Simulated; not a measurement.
# Sc4Co4Te8, PBE: a self-consistent calculation at fixed positions

Program: an electronic-structure code (development build), plane waves with its own PAW datasets. The cell is a known structure type with other elements put in, then strained and with its atoms displaced. It was generated, and needn't be a real material.

## Input

Lengths are in Å, energies in eV and positions fractional. Keys for the starting density, mixing and convergence are left out.

```yaml
crystal:
  lattice:
    - [7.934337, -0.051104, -0.000375]
    - [4.014202, -7.436908, 0.022525]
    - [0.000298, 0.019633, -6.383041]
  atoms:
    - { symbol: Sc, position: [0.804037, 0.983818, 0.002598] }
    - { symbol: Sc, position: [0.699132, 0.992814, 0.485276] }
    - { symbol: Sc, position: [0.222276, 0.002199, 0.99981] }
    - { symbol: Sc, position: [0.294126, 0.996784, 0.516643] }
    - { symbol: Co, position: [0.448396, 0.114447, 0.858405] }
    - { symbol: Co, position: [0.092564, 0.871226, 0.345295] }
    - { symbol: Co, position: [0.572435, 0.870539, 0.140864] }
    - { symbol: Co, position: [0.94892, 0.113776, 0.651819] }
    - { symbol: Te, position: [0.589193, 0.333035, 0.741866] }
    - { symbol: Te, position: [0.92165, 0.654631, 0.214374] }
    - { symbol: Te, position: [0.432999, 0.685906, 0.262888] }
    - { symbol: Te, position: [0.07223, 0.340318, 0.784843] }
    - { symbol: Te, position: [0.119335, 0.763773, 0.752863] }
    - { symbol: Te, position: [0.378921, 0.241892, 0.265193] }
    - { symbol: Te, position: [0.883502, 0.204295, 0.246963] }
    - { symbol: Te, position: [0.60164, 0.774598, 0.792198] }
kpoints:
  mp_grid: { grid: [3, 3, 3], shift: [0.5, 0.0, 0.0] }
magnetization:
  spin_polarized: false
scf:
  occupations: { method: fermi_dirac }
  lower_state_search: "off"
hamiltonian:
  pseudopotentials: { kind: paw }
  xc: pbe
basis:
  ecutwfc: 420
```

## Result

- Free energy: -84895.9760 eV per cell, -5305.9985 eV per atom (its zero depends on the PAW datasets)
- Energy extrapolated to zero smearing: -84895.6964 eV per cell
- Valence electrons: 240
- k-points at the start of the run: 14
- Spin: not polarised

Electrons near each atom are the smooth valence density's integral over a sphere (radii in Å: Sc 1.40, Co 1.39, Te 1.40). The spheres may overlap, only waves up to 11 Å⁻¹ are summed, and the values aren't ionic charges.

| Atom | Electrons |
|---|---|
| Sc 1 | 9.79 |
| Sc 2 | 9.58 |
| Sc 3 | 9.79 |
| Sc 4 | 9.76 |
| Co 5 | 16.79 |
| Co 6 | 16.80 |
| Co 7 | 17.17 |
| Co 8 | 16.73 |
| Te 9 | 14.10 |
| Te 10 | 14.12 |
| Te 11 | 14.25 |
| Te 12 | 14.10 |
| Te 13 | 14.13 |
| Te 14 | 14.10 |
| Te 15 | 14.21 |
| Te 16 | 14.28 |

Long-wave Fourier components of the smooth valence density, as its integral over the cell times exp(-iG·r), in electrons:

| h k l | d, Å | Re | Im |
|---|---|---|---|
| 0 1 0 | 7.411 | 65.1 | 4.55 |
| 1 1 0 | 7.032 | -1.03 | -4.44 |
| 1 0 0 | 6.958 | -2.20 | -1.64 |
| 0 0 1 | 6.383 | 9.14 | -0.56 |
| 0 1 -1 | 4.851 | -27.5 | 5.42 |
| 0 1 1 | 4.822 | 26.6 | 3.72 |
| 1 1 -1 | 4.733 | -32.8 | -1.71 |
| 1 1 1 | 4.720 | -31.9 | -0.21 |
| 1 0 1 | 4.711 | -18.0 | 6.61 |
| 1 0 -1 | 4.697 | -18.8 | 5.00 |
| 1 2 0 | 4.218 | 8.66 | -4.54 |
| 1 -1 0 | 4.170 | -3.69 | 1.72 |
| 2 1 0 | 3.967 | 29.5 | -0.88 |
| 0 2 0 | 3.705 | -31.5 | 1.94 |

This state isn't known to be the ground state.
